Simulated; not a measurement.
# Ti6C4Al2B, PBE: a self-consistent calculation at fixed positions

Program: an electronic-structure code (development build), plane waves with its own PAW datasets. The cell is a crystal's, with a point defect. It was generated, and needn't be a real material.

## Input

Lengths are in Å, energies in eV and positions fractional. Keys for the starting density, mixing and convergence are left out.

```yaml
crystal:
  lattice:
    - [1.58423, 2.687731, 0.066048]
    - [-1.546693, 2.666059, 0.048989]
    - [0.104006, 0.404944, 18.980019]
  atoms:
    - { symbol: Ti, position: [0.030301, 0.980268, 0.998104] }
    - { symbol: Ti, position: [0.011638, 0.000279, 0.502518] }
    - { symbol: C, position: [0.353089, 0.371319, 0.571341] }
    - { symbol: C, position: [0.652282, 0.677629, 0.070466] }
    - { symbol: C, position: [0.340554, 0.318909, 0.927223] }
    - { symbol: C, position: [0.673195, 0.655347, 0.427211] }
    - { symbol: Ti, position: [0.324421, 0.342103, 0.128919] }
    - { symbol: Ti, position: [0.715225, 0.640721, 0.630014] }
    - { symbol: Ti, position: [0.307301, 0.352125, 0.369528] }
    - { symbol: Ti, position: [0.708095, 0.595485, 0.870601] }
    - { symbol: Al, position: [0.056821, 0.985175, 0.250918] }
    - { symbol: Al, position: [0.994151, 0.003894, 0.748976] }
    - { symbol: B, position: [0.826146, 0.57716, 0.224346] }
kpoints:
  mp_grid: { grid: [7, 7, 1], shift: [0.0, 0.5, 0.0] }
magnetization:
  spin_polarized: false
scf:
  occupations: { method: fermi_dirac }
  lower_state_search: "off"
hamiltonian:
  pseudopotentials: { kind: paw }
  xc: pbe
basis:
  ecutwfc: 420
```

## Result

- Free energy: -17237.5940 eV per cell, -1325.9688 eV per atom (its zero depends on the PAW datasets)
- Energy extrapolated to zero smearing: -17237.5051 eV per cell
- Valence electrons: 97
- k-points at the start of the run: 25
- Spin: not polarised

Electrons near each atom are the smooth valence density's integral over a sphere (radii in Å: Ti 1.40, C 1.06, Al 1.40, B 1.15). The spheres may overlap, only waves up to 11 Å⁻¹ are summed, and the values aren't ionic charges.

| Atom | Electrons |
|---|---|
| Ti 1 | 11.25 |
| Ti 2 | 11.24 |
| C 3 | 3.93 |
| C 4 | 3.90 |
| C 5 | 3.94 |
| C 6 | 3.88 |
| Ti 7 | 11.35 |
| Ti 8 | 11.25 |
| Ti 9 | 11.25 |
| Ti 10 | 11.29 |
| Al 11 | 3.39 |
| Al 12 | 2.05 |
| B 13 | 3.32 |

Long-wave Fourier components of the smooth valence density, as its integral over the cell times exp(-iG·r), in electrons:

| h k l | d, Å | Re | Im |
|---|---|---|---|
| 0 0 1 | 18.966 | 0.57 | -2.56 |
| 0 0 2 | 9.483 | 21.6 | -0.89 |
| 0 0 3 | 6.322 | -0.81 | 3.22 |
| 0 0 4 | 4.742 | -16.9 | 1.00 |
| 0 0 5 | 3.793 | 1.07 | -0.38 |
| 0 0 6 | 3.161 | 8.79 | -1.96 |
| 1 0 0 | 2.718 | 1.34 | 0.15 |
| 0 0 7 | 2.709 | -1.61 | 1.97 |
| 1 0 1 | 2.702 | -14.9 | 0.32 |
| 0 1 0 | 2.686 | -9.09 | -0.43 |
| 1 0 -1 | 2.679 | 13.2 | -1.67 |
| 1 1 0 | 2.675 | -3.88 | -1.70 |
| 1 1 1 | 2.664 | 12.9 | 0.99 |
| 0 1 1 | 2.664 | -10.8 | -0.75 |

This state isn't known to be the ground state.
